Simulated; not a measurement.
# Dy4Ti2Ge4, a composed functional: a self-consistent calculation at fixed positions

Program: an electronic-structure code (development build), plane waves with its own PAW datasets. The cell is a known structure type with other elements put in, at an estimated volume. It was generated, and needn't be a real material.

## Input

Lengths are in Å, energies in eV and positions fractional. Keys for the starting density, mixing and convergence are left out.

```yaml
crystal:
  lattice:
    - [7.065419, 0.0, 0.0]
    - [0.0, 7.065419, 0.0]
    - [0.0, 0.0, 4.037576]
  atoms:
    - { symbol: Dy, position: [0.17813, 0.67813, 0.5] }
    - { symbol: Dy, position: [0.32187, 0.17813, 0.5] }
    - { symbol: Dy, position: [0.82187, 0.32187, 0.5] }
    - { symbol: Dy, position: [0.67813, 0.82187, 0.5] }
    - { symbol: Ti, position: [0.0, 0.0, 0.0] }
    - { symbol: Ti, position: [0.5, 0.5, 0.0] }
    - { symbol: Ge, position: [0.37847, 0.87847, 0.0] }
    - { symbol: Ge, position: [0.12153, 0.37847, 0.0] }
    - { symbol: Ge, position: [0.62153, 0.12153, 0.0] }
    - { symbol: Ge, position: [0.87847, 0.62153, 0.0] }
kpoints:
  mp_grid: { grid: [3, 3, 5], shift: [0.0, 0.0, 0.5] }
magnetization:
  spin_polarized: false
scf:
  occupations: { method: fermi_dirac }
  lower_state_search: standard
hamiltonian:
  pseudopotentials: { kind: paw }
  xc: { exchange: r2scan, correlation: pbe }
basis:
  ecutwfc: 500
```

## Result

- Free energy: -64672.2052 eV per cell, -6467.2205 eV per atom (its zero depends on the PAW datasets)
- Energy extrapolated to zero smearing: -64671.6124 eV per cell
- Valence electrons: 160
- k-points at the start of the run: 23 (the crystal's symmetry wasn't imposed)
- Spin: not polarised

Electrons near each atom are the smooth valence density's integral over a sphere (radii in Å: Dy 1.40, Ti 1.40, Ge 1.40). The spheres may overlap, only waves up to 11 Å⁻¹ are summed, and the values aren't ionic charges.

| Atom | Electrons |
|---|---|
| Dy 1 | 17.91 |
| Dy 2 | 17.91 |
| Dy 3 | 17.91 |
| Dy 4 | 17.91 |
| Ti 5 | 10.64 |
| Ti 6 | 10.64 |
| Ge 7 | 13.32 |
| Ge 8 | 13.32 |
| Ge 9 | 13.32 |
| Ge 10 | 13.32 |

Long-wave Fourier components of the smooth valence density, as its integral over the cell times exp(-iG·r), in electrons:

| h k l | d, Å | Re | Im |
|---|---|---|---|
| 1 1 0 | 4.996 | -18.2 | 0.00 |
| 1 -1 0 | 4.996 | -18.2 | 0.00 |
| 0 0 1 | 4.038 | 2.40 | 0.00 |
| 0 2 0 | 3.533 | -16.6 | 0.00 |
| 2 0 0 | 3.533 | -16.6 | 0.00 |
| 1 2 0 | 3.160 | -9.03 | 0.00 |
| 1 -2 0 | 3.160 | 9.03 | 0.00 |
| 2 1 0 | 3.160 | 9.03 | 0.00 |
| 2 -1 0 | 3.160 | -9.03 | 0.00 |
| 1 1 1 | 3.140 | 3.99 | 0.00 |
| 1 1 -1 | 3.140 | 3.99 | 0.00 |
| 1 -1 1 | 3.140 | 3.99 | 0.00 |
| 1 -1 -1 | 3.140 | 3.99 | 0.00 |
| 0 2 1 | 2.659 | 42.7 | 0.00 |

This state isn't known to be the ground state.
